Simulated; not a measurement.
# Ca2C2O6, PBE: a self-consistent calculation at fixed positions

Program: an electronic-structure code (development build), plane waves with its own PAW datasets. The cell is strained, with displaced atoms. It was generated, and needn't be a real material.

## Input

Lengths are in Å, energies in eV and positions fractional. Keys for the starting density, mixing and convergence are left out.

```yaml
crystal:
  lattice:
    - [2.549317, 4.398234, 0.072113]
    - [-2.285969, 4.24619, -0.019831]
    - [0.018322, -2.846638, 5.56866]
  atoms:
    - { symbol: Ca, position: [0.001109, 0.999863, 0.995548] }
    - { symbol: Ca, position: [0.505031, 0.493258, 0.495246] }
    - { symbol: C, position: [0.239699, 0.255087, 0.747883] }
    - { symbol: C, position: [0.754658, 0.749107, 0.250969] }
    - { symbol: O, position: [0.516524, 0.981045, 0.749709] }
    - { symbol: O, position: [0.237001, 0.527222, 0.753744] }
    - { symbol: O, position: [0.992689, 0.251193, 0.749636] }
    - { symbol: O, position: [0.486067, 0.003451, 0.241889] }
    - { symbol: O, position: [0.742133, 0.49975, 0.257478] }
    - { symbol: O, position: [0.012856, 0.743673, 0.250686] }
kpoints:
  mp_grid: { grid: [4, 5, 3], shift: [0.0, 0.5, 0.5] }
magnetization:
  spin_polarized: false
scf:
  occupations: { method: fermi_dirac }
  lower_state_search: "off"
hamiltonian:
  pseudopotentials: { kind: paw }
  xc: pbe
basis:
  ecutwfc: 420
```

## Result

- Free energy: -7547.5067 eV per cell, -754.7507 eV per atom (its zero depends on the PAW datasets)
- Energy extrapolated to zero smearing: -7547.5067 eV per cell
- Valence electrons: 64
- k-points at the start of the run: 31
- Spin: not polarised

Electrons near each atom are the smooth valence density's integral over a sphere (radii in Å: Ca 1.40, C 1.06, O 0.95). The spheres may overlap, only waves up to 11 Å⁻¹ are summed, and the values aren't ionic charges.

| Atom | Electrons |
|---|---|
| Ca 1 | 8.67 |
| Ca 2 | 8.65 |
| C 3 | 5.84 |
| C 4 | 6.12 |
| O 5 | 5.92 |
| O 6 | 6.00 |
| O 7 | 6.01 |
| O 8 | 6.02 |
| O 9 | 6.06 |
| O 10 | 5.96 |

Long-wave Fourier components of the smooth valence density, as the integral over the cell of the density times exp(-iG·r), in electrons:

| h k l | d, Å | Re | Im |
|---|---|---|---|
| 0 0 1 | 5.583 | 0.05 | -0.02 |
| 1 0 0 | 4.229 | 0.42 | 0.09 |
| 1 1 -1 | 4.169 | -0.11 | 0.08 |
| 0 1 0 | 3.963 | -0.28 | 1.11 |
| 1 1 0 | 3.853 | -0.59 | -0.42 |
| 1 0 -1 | 3.785 | -0.35 | -1.76 |
| 0 1 -1 | 3.727 | 0.32 | -0.23 |
| 1 0 1 | 3.069 | 23.0 | 0.47 |
| 1 1 -2 | 2.990 | 23.0 | -0.78 |
| 0 1 1 | 2.893 | 22.4 | 0.69 |
| 0 0 2 | 2.791 | -18.9 | 0.76 |
| 1 1 1 | 2.660 | -0.26 | 0.34 |
| 0 1 -2 | 2.630 | 0.39 | -0.25 |
| 1 0 -2 | 2.600 | -0.05 | -0.24 |

This state isn't known to be the ground state.
